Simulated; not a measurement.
# GeS4SrLi2, LDA: a self-consistent calculation at fixed positions

Program: an electronic-structure code (development build), plane waves with its own PAW datasets. The cell matches entry 1550651 of the Crystallography Open Database, at 0.992 times its volume per atom.

## Input

Lengths are in Å, energies in eV and positions fractional. Keys for the starting density, mixing and convergence are left out.

```yaml
crystal:
  lattice:
    - [-3.26251595, 3.26251595, 3.86544805]
    - [3.26251595, -3.26251595, 3.86544805]
    - [3.26251595, 3.26251595, -3.86544805]
  atoms:
    - { symbol: Ge, position: [0.5, 0.5, 0.0] }
    - { symbol: S, position: [0.14205, 0.53335, 0.0] }
    - { symbol: S, position: [0.46665, 0.46665, 0.6087] }
    - { symbol: S, position: [0.53335, 0.14205, 0.0] }
    - { symbol: S, position: [0.85795, 0.85795, 0.3913] }
    - { symbol: Sr, position: [0.0, 0.0, 0.0] }
    - { symbol: Li, position: [0.75, 0.25, 0.5] }
    - { symbol: Li, position: [0.25, 0.75, 0.5] }
kpoints:
  mp_grid: { grid: [4, 4, 4], shift: [0.5, 0.5, 0.5] }
magnetization:
  spin_polarized: false
scf:
  occupations: { method: fermi_dirac }
  lower_state_search: "off"
hamiltonian:
  pseudopotentials: { kind: paw }
  xc: lda
total_charge: 2
basis:
  ecutwfc: 420
```

## Result

- Free energy: -11560.4062 eV per cell, -1445.0508 eV per atom (its zero depends on the PAW datasets)
- Energy extrapolated to zero smearing: -11560.2728 eV per cell
- Valence electrons: 52
- k-points at the start of the run: 11
- Spin: not polarised

Electrons near each atom are the smooth valence density's integral over a sphere (radii in Å: Ge 1.40, S 1.32, Sr 1.40, Li 1.40). The spheres may overlap, only waves up to 11 Å⁻¹ are summed, and the values aren't ionic charges.

| Atom | Electrons |
|---|---|
| Ge 1 | 13.38 |
| S 2 | 5.15 |
| S 3 | 5.15 |
| S 4 | 5.15 |
| S 5 | 5.15 |
| Sr 6 | 7.93 |
| Li 7 | 2.74 |
| Li 8 | 2.74 |

Long-wave Fourier components of the smooth valence density, as its integral over the cell times exp(-iG·r), in electrons:

| h k l | d, Å | Re | Im |
|---|---|---|---|
| 0 1 0 | 4.986 | -7.82 | 0.00 |
| 0 1 -1 | 4.986 | -7.82 | 0.00 |
| 1 0 0 | 4.986 | -7.82 | 0.00 |
| 1 0 -1 | 4.986 | -7.82 | 0.00 |
| 0 0 1 | 4.614 | 15.7 | 0.00 |
| 1 -1 0 | 4.614 | 15.7 | 0.00 |
| 1 1 -1 | 3.865 | 5.97 | 0.00 |
| 1 -1 1 | 3.263 | 9.77 | 0.00 |
| 1 -1 -1 | 3.263 | 9.77 | 0.00 |
| 0 2 -1 | 2.963 | 17.2 | -8.03 |
| 1 1 0 | 2.963 | 17.2 | 8.03 |
| 1 1 -2 | 2.963 | 17.2 | 8.03 |
| 2 0 -1 | 2.963 | 17.2 | -8.03 |
| 0 1 1 | 2.730 | -3.79 | -4.43 |

This state isn't known to be the ground state.
